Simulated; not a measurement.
# SBeO4, a composed functional: a self-consistent calculation at fixed positions

Program: an electronic-structure code (development build), plane waves with its own PAW datasets. The cell is a slab in vacuum. It was generated, and needn't be a real material.

## Input

Lengths are in Å, energies in eV and positions fractional. Keys for the starting density, mixing and convergence are left out.

```yaml
crystal:
  lattice:
    - [4.53803, 0.0, 0.0]
    - [0.160329, -4.471253, 0.0]
    - [0.0, 0.0, 13.658992]
  atoms:
    - { symbol: S, position: [0.220062, 0.177432, 0.09944] }
    - { symbol: Be, position: [0.649528, 0.178386, 0.228122] }
    - { symbol: O, position: [0.083119, 0.40473, 0.017432] }
    - { symbol: O, position: [0.415082, 0.281163, 0.159665] }
    - { symbol: O, position: [0.29714, 0.96503, 0.03058] }
    - { symbol: O, position: [0.933328, 0.016362, 0.153366] }
kpoints:
  mp_grid: { grid: [4, 4, 1], shift: [0.0, 0.0, 0.0] }
magnetization:
  spin_polarized: false
scf:
  occupations: { method: fermi_dirac }
  lower_state_search: "off"
hamiltonian:
  pseudopotentials: { kind: paw }
  xc: { exchange: slater, correlation: vwn5 }
basis:
  ecutwfc: 420
```

## Result

- Free energy: -3170.7849 eV per cell, -528.4642 eV per atom (its zero depends on the PAW datasets)
- Energy extrapolated to zero smearing: -3170.7108 eV per cell
- Valence electrons: 32
- k-points at the start of the run: 10
- Spin: not polarised

Electrons near each atom are the smooth valence density's integral over a sphere (radii in Å: S 1.32, Be 1.31, O 0.95). The spheres may overlap, only waves up to 11 Å⁻¹ are summed, and the values aren't ionic charges.

| Atom | Electrons |
|---|---|
| S 1 | 10.34 |
| Be 2 | 2.85 |
| O 3 | 5.58 |
| O 4 | 6.28 |
| O 5 | 5.98 |
| O 6 | 5.67 |

Long-wave Fourier components of the smooth valence density, as its integral over the cell times exp(-iG·r), in electrons:

| h k l | d, Å | Re | Im |
|---|---|---|---|
| 0 0 1 | 13.659 | 23.3 | -16.5 |
| 0 0 2 | 6.830 | 6.89 | -18.8 |
| 0 0 3 | 4.553 | -2.41 | -9.41 |
| 1 0 0 | 4.535 | 3.68 | -11.2 |
| 0 1 0 | 4.471 | 7.10 | -11.5 |
| 1 0 1 | 4.304 | 0.69 | -10.8 |
| 1 0 -1 | 4.304 | 6.90 | -9.97 |
| 0 1 1 | 4.249 | -2.91 | -12.7 |
| 0 1 -1 | 4.249 | 11.8 | -2.24 |
| 1 0 2 | 3.778 | -1.90 | -9.17 |
| 1 0 -2 | 3.778 | 8.91 | -6.67 |
| 0 1 2 | 3.741 | -8.60 | -5.85 |
| 0 1 -2 | 3.741 | 7.16 | 6.34 |
| 0 0 4 | 3.415 | -0.69 | 0.12 |

This state isn't known to be the ground state.
